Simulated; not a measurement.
# Sr2SbTiO6, a composed functional +U: a self-consistent calculation at fixed positions

Program: an electronic-structure code (development build), plane waves with its own PAW datasets. The cell is a known structure type with other elements put in, at an estimated volume. It was generated, and needn't be a real material.

## Input

Lengths are in Å, energies in eV and positions fractional. Keys for the starting density, mixing and convergence are left out.

```yaml
crystal:
  lattice:
    - [0.0, 5.58584514, 0.0]
    - [5.58584514, 0.0, 0.0]
    - [2.79292307, 2.79292307, -4.06303028]
  symmetry: { detect: false, time_reversal: true }
  atoms:
    - { symbol: Sr, position: [0.258, 0.758, 0.484] }
    - { symbol: Sr, position: [0.758, 0.258, 0.484] }
    - { symbol: Sb, position: [0.001, 0.001, 0.998] }
    - { symbol: Ti, position: [0.496, 0.496, 0.008], spin: 1.0 }
    - { symbol: O, position: [0.767, 0.767, 0.466] }
    - { symbol: O, position: [0.232, 0.232, 0.536] }
    - { symbol: O, position: [0.263, 0.263, 0.956] }
    - { symbol: O, position: [0.263, 0.781, 0.956] }
    - { symbol: O, position: [0.781, 0.781, 0.956] }
    - { symbol: O, position: [0.781, 0.263, 0.956] }
kpoints:
  mp_grid: { grid: [4, 4, 5], shift: [0.0, 0.0, 0.5] }
magnetization:
  spin_polarized: true
scf:
  occupations: { method: fermi_dirac }
  lower_state_search: standard
hamiltonian:
  pseudopotentials: { kind: paw }
  xc:
    exchange: { pbe: { weight: 1.0, kappa: 1.128, mu: 0.1678 } }
    correlation: { lda: 1.0 }
  hubbard:
    projectors: all-electron-ortho-atomic
    sites: [{ species: Ti, l: d, u_eff: 2.02 }]
basis:
  ecutwfc: 420
```

## Result

- Free energy: -19563.3533 eV per cell, -1956.3353 eV per atom (its zero depends on the PAW datasets)
- Energy extrapolated to zero smearing: -19563.3530 eV per cell
- Valence electrons: 83
- k-points at the start of the run: 42
- Spin: collinear
- Total spin moment of the cell: about 1.0 μB

Electrons near each atom are the smooth valence density's integral over a sphere (radii in Å: Sr 1.40, Sb 1.40, Ti 1.40, O 0.95). The spheres may overlap, only waves up to 11 Å⁻¹ are summed, and the values aren't ionic charges. The spin moments are the program's own, from other spheres that don't overlap.

| Atom | Electrons | Spin moment, μB |
|---|---|---|
| Sr 1 | 8.04 | 0.00 |
| Sr 2 | 8.04 | 0.00 |
| Sb 3 | 14.72 | 0.00 |
| Ti 4 | 11.18 | 0.72 |
| O 5 | 5.81 | 0.00 |
| O 6 | 5.84 | 0.01 |
| O 7 | 5.83 | 0.00 |
| O 8 | 5.83 | 0.00 |
| O 9 | 5.83 | 0.00 |
| O 10 | 5.83 | 0.00 |

Eigenvalues of the Hubbard occupation matrices (spin up; spin down):

- Ti 4 3d: 0.13 0.13 0.20 0.23 0.98; 0.09 0.11 0.12 0.18 0.22

Long-wave Fourier components of the smooth valence density, as its integral over the cell times exp(-iG·r), in electrons:

| h k l | d, Å | Re | Im |
|---|---|---|---|
| 0 1 1 | 4.603 | 4.47 | 0.49 |
| 1 0 1 | 4.603 | 4.51 | 0.48 |
| 0 1 0 | 4.603 | 4.47 | -0.49 |
| 1 0 0 | 4.603 | 4.51 | -0.48 |
| 0 0 1 | 4.063 | 16.9 | 4.28 |
| 1 -1 0 | 3.950 | 17.4 | 0.00 |
| 1 1 1 | 3.950 | 17.4 | 0.00 |
| 1 1 2 | 2.832 | 15.3 | 0.65 |
| 1 -1 1 | 2.832 | 15.3 | 0.65 |
| 1 -1 -1 | 2.832 | 15.3 | -0.65 |
| 1 1 0 | 2.832 | 15.3 | -0.65 |
| 0 2 1 | 2.793 | 15.1 | 0.00 |
| 2 0 1 | 2.793 | 14.8 | 0.00 |
| 0 1 2 | 2.437 | -0.42 | 0.96 |

This state isn't known to be the ground state.
